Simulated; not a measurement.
# Ir3Ce, PBE: a self-consistent calculation at fixed positions

Program: an electronic-structure code (development build), plane waves with its own PAW datasets. The cell is a known structure type with other elements put in, at an estimated volume. It was generated, and needn't be a real material.

## Input

Lengths are in Å, energies in eV and positions fractional. Keys for the starting density, mixing and convergence are left out.

```yaml
crystal:
  lattice:
    - [4.165548, 0.0, 0.0]
    - [0.0, 4.165548, 0.0]
    - [0.0, 0.0, 4.165548]
  atoms:
    - { symbol: Ir, position: [0.0, 0.5, 0.5] }
    - { symbol: Ir, position: [0.5, 0.0, 0.5] }
    - { symbol: Ir, position: [0.5, 0.5, 0.0] }
    - { symbol: Ce, position: [0.0, 0.0, 0.0] }
kpoints:
  mp_grid: { grid: [4, 4, 4], shift: [0.5, 0.5, 0.5] }
magnetization:
  spin_polarized: false
scf:
  occupations: { method: fermi_dirac, width: 0.0151 }
  lower_state_search: "off"
hamiltonian:
  pseudopotentials: { kind: paw }
  xc: pbe
basis:
  ecutwfc: 420
```

## Result

- Free energy: -42383.4004 eV per cell, -10595.8501 eV per atom (its zero depends on the PAW datasets)
- Energy extrapolated to zero smearing: -42383.3967 eV per cell
- Valence electrons: 63
- k-points at the start of the run: 4
- Spin: not polarised

Electrons near each atom are the smooth valence density's integral over a sphere (radii in Å: Ir 1.40, Ce 1.40). The spheres may overlap, only waves up to 11 Å⁻¹ are summed, and the values aren't ionic charges.

| Atom | Electrons |
|---|---|
| Ir 1 | 15.85 |
| Ir 2 | 15.85 |
| Ir 3 | 15.85 |
| Ce 4 | 9.62 |

Long-wave Fourier components of the smooth valence density, as the integral over the cell of the density times exp(-iG·r), in electrons:

| h k l | d, Å | Re | Im |
|---|---|---|---|
| 0 0 1 | 4.165 | -5.60 | 0.00 |
| 0 1 0 | 4.165 | -5.60 | 0.00 |
| 1 0 0 | 4.165 | -5.60 | 0.00 |
| 0 1 1 | 2.946 | -5.34 | 0.00 |
| 0 1 -1 | 2.946 | -5.34 | 0.00 |
| 1 0 1 | 2.946 | -5.34 | 0.00 |
| 1 0 -1 | 2.946 | -5.34 | 0.00 |
| 1 1 0 | 2.946 | -5.34 | 0.00 |
| 1 -1 0 | 2.946 | -5.34 | 0.00 |
| 1 1 1 | 2.405 | 25.6 | 0.00 |
| 1 1 -1 | 2.405 | 25.6 | 0.00 |
| 1 -1 1 | 2.405 | 25.6 | 0.00 |
| 1 -1 -1 | 2.405 | 25.6 | 0.00 |
| 0 0 2 | 2.083 | 20.0 | 0.00 |

This state isn't known to be the ground state. Spin polarisation was switched off, and a magnetic state may lie much lower.
